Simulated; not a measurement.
# Ir4Th2, PBE: a self-consistent calculation at fixed positions

Program: an electronic-structure code (development build), plane waves with its own PAW datasets. The cell is a known structure type with other elements put in, at an estimated volume. It was generated, and needn't be a real material.

## Input

Lengths are in Å, energies in eV and positions fractional. Keys for the starting density, mixing and convergence are left out.

```yaml
crystal:
  lattice:
    - [2.335771, 4.045673, 0.0]
    - [-2.335771, 4.045673, 0.0]
    - [0.0, 0.0, 5.902755]
  atoms:
    - { symbol: Ir, position: [0.0, 0.0, 0.0] }
    - { symbol: Ir, position: [0.0, 0.0, 0.5] }
    - { symbol: Th, position: [0.3333, 0.3334, 0.25] }
    - { symbol: Th, position: [0.6666, 0.6667, 0.75] }
    - { symbol: Ir, position: [0.3333, 0.3334, 0.75] }
    - { symbol: Ir, position: [0.6666, 0.6667, 0.25] }
kpoints:
  mp_grid: { grid: [5, 5, 3], shift: [0.0, 0.0, 0.0] }
magnetization:
  spin_polarized: false
scf:
  occupations: { method: cold, width: 0.0485 }
  lower_state_search: "off"
hamiltonian:
  pseudopotentials: { kind: paw }
  xc: pbe
basis:
  ecutwfc: 420
```

## Result

- Free energy: -74211.0593 eV per cell, -12368.5099 eV per atom (its zero depends on the PAW datasets)
- Energy extrapolated to zero smearing: -74211.0584 eV per cell
- Valence electrons: 92
- k-points at the start of the run: 18
- Spin: not polarised

Electrons near each atom are the smooth valence density's integral over a sphere (radii in Å: Ir 1.40, Th 1.40). The spheres may overlap, only waves up to 11 Å⁻¹ are summed, and the values aren't ionic charges.

| Atom | Electrons |
|---|---|
| Ir 1 | 15.92 |
| Ir 2 | 15.92 |
| Th 3 | 8.94 |
| Th 4 | 8.94 |
| Ir 5 | 16.27 |
| Ir 6 | 16.27 |

Long-wave Fourier components of the smooth valence density, as the integral over the cell of the density times exp(-iG·r), in electrons:

| h k l | d, Å | Re | Im |
|---|---|---|---|
| 0 1 0 | 4.046 | 6.21 | 0.01 |
| 1 0 0 | 4.046 | 6.21 | -0.01 |
| 1 1 0 | 4.046 | 6.22 | 0.00 |
| 0 1 1 | 3.337 | 10.8 | 0.00 |
| 0 1 -1 | 3.337 | -10.8 | 0.00 |
| 1 0 1 | 3.337 | 10.8 | 0.00 |
| 1 0 -1 | 3.337 | -10.8 | 0.00 |
| 1 1 1 | 3.337 | -10.8 | 0.00 |
| 1 1 -1 | 3.337 | 10.8 | 0.00 |
| 0 0 2 | 2.951 | -7.61 | 0.00 |
| 0 1 2 | 2.384 | 24.8 | 0.00 |
| 0 1 -2 | 2.384 | 24.8 | 0.00 |
| 1 0 2 | 2.384 | 24.8 | 0.00 |
| 1 0 -2 | 2.384 | 24.8 | 0.00 |

This state isn't known to be the ground state.
